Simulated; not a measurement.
# VK3O8C, a composed functional: a self-consistent calculation at fixed positions

Program: an electronic-structure code (development build), plane waves with its own PAW datasets. The cell is strained, with displaced atoms. It was generated, and needn't be a real material.

## Input

Lengths are in Å, energies in eV and positions fractional. Keys for the starting density, mixing and convergence are left out.

```yaml
crystal:
  lattice:
    - [4.42454998, 4.56700796, 0.00477682]
    - [4.41152665, -4.55440067, 0.00819754]
    - [2.97932284, 0.00599106, -4.59911329]
  atoms:
    - { symbol: V, position: [0.4173162, 0.42017231, 0.78471254] }
    - { symbol: K, position: [0.99820622, 0.99146609, 0.72301659] }
    - { symbol: K, position: [0.76810326, 0.33750058, 0.16885086] }
    - { symbol: K, position: [0.33452919, 0.78368216, 0.13443585] }
    - { symbol: O, position: [0.30554845, 0.30867443, 0.14272327] }
    - { symbol: O, position: [0.6716772, 0.67380785, 0.70486274] }
    - { symbol: O, position: [0.65305354, 0.66148369, 0.32699989] }
    - { symbol: O, position: [0.93236128, 0.92797146, 0.29602647] }
    - { symbol: O, position: [0.41548484, 0.16531468, 0.71477735] }
    - { symbol: O, position: [0.16991619, 0.43871951, 0.70679198] }
    - { symbol: O, position: [0.65114542, 0.23079577, 0.73355275] }
    - { symbol: O, position: [0.23814403, 0.64780622, 0.72110939] }
    - { symbol: C, position: [0.7778919, 0.76029684, 0.42632144] }
kpoints:
  mp_grid: { grid: [3, 3, 4], shift: [0.5, 0.5, 0.5] }
magnetization:
  spin_polarized: false
scf:
  occupations: { method: gaussian, width: 0.0226 }
  lower_state_search: "off"
hamiltonian:
  pseudopotentials: { kind: paw }
  xc: { exchange: r2scan, correlation: pbe }
basis:
  ecutwfc: 500
```

## Result

- Free energy: -12346.7660 eV per cell, -949.7512 eV per atom (its zero depends on the PAW datasets)
- Energy extrapolated to zero smearing: -12346.7660 eV per cell
- Valence electrons: 92
- k-points at the start of the run: 18
- Spin: not polarised

Electrons near each atom are the smooth valence density's integral over a sphere (radii in Å: V 1.40, K 1.40, O 0.95, C 1.06). The spheres may overlap, only waves up to 11 Å⁻¹ are summed, and the values aren't ionic charges.

| Atom | Electrons |
|---|---|
| V 1 | 14.67 |
| K 2 | 7.85 |
| K 3 | 7.88 |
| K 4 | 7.88 |
| O 5 | 5.73 |
| O 6 | 6.04 |
| O 7 | 5.92 |
| O 8 | 6.12 |
| O 9 | 5.66 |
| O 10 | 5.84 |
| O 11 | 5.60 |
| O 12 | 5.80 |
| C 13 | 6.10 |

Long-wave Fourier components of the smooth valence density, as its integral over the cell times exp(-iG·r), in electrons:

| h k l | d, Å | Re | Im |
|---|---|---|---|
| 1 0 0 | 5.763 | -12.2 | -3.40 |
| 0 1 0 | 5.752 | -11.9 | -1.80 |
| 1 0 1 | 4.688 | 7.93 | -17.2 |
| 0 1 1 | 4.678 | 7.49 | -15.9 |
| 0 0 1 | 4.604 | 0.11 | 16.1 |
| 1 -1 0 | 4.561 | 19.2 | -0.57 |
| 1 1 1 | 4.215 | -13.8 | 1.17 |
| 1 1 0 | 3.712 | 11.4 | 11.5 |
| 1 -1 1 | 3.241 | -8.17 | 4.38 |
| 1 -1 -1 | 3.239 | -6.58 | -4.73 |
| 2 0 1 | 3.100 | 4.86 | 18.3 |
| 0 2 1 | 3.091 | 6.95 | 20.1 |
| 1 0 -1 | 3.028 | -14.5 | -0.13 |
| 0 1 -1 | 3.027 | -11.3 | 0.36 |

This state isn't known to be the ground state.
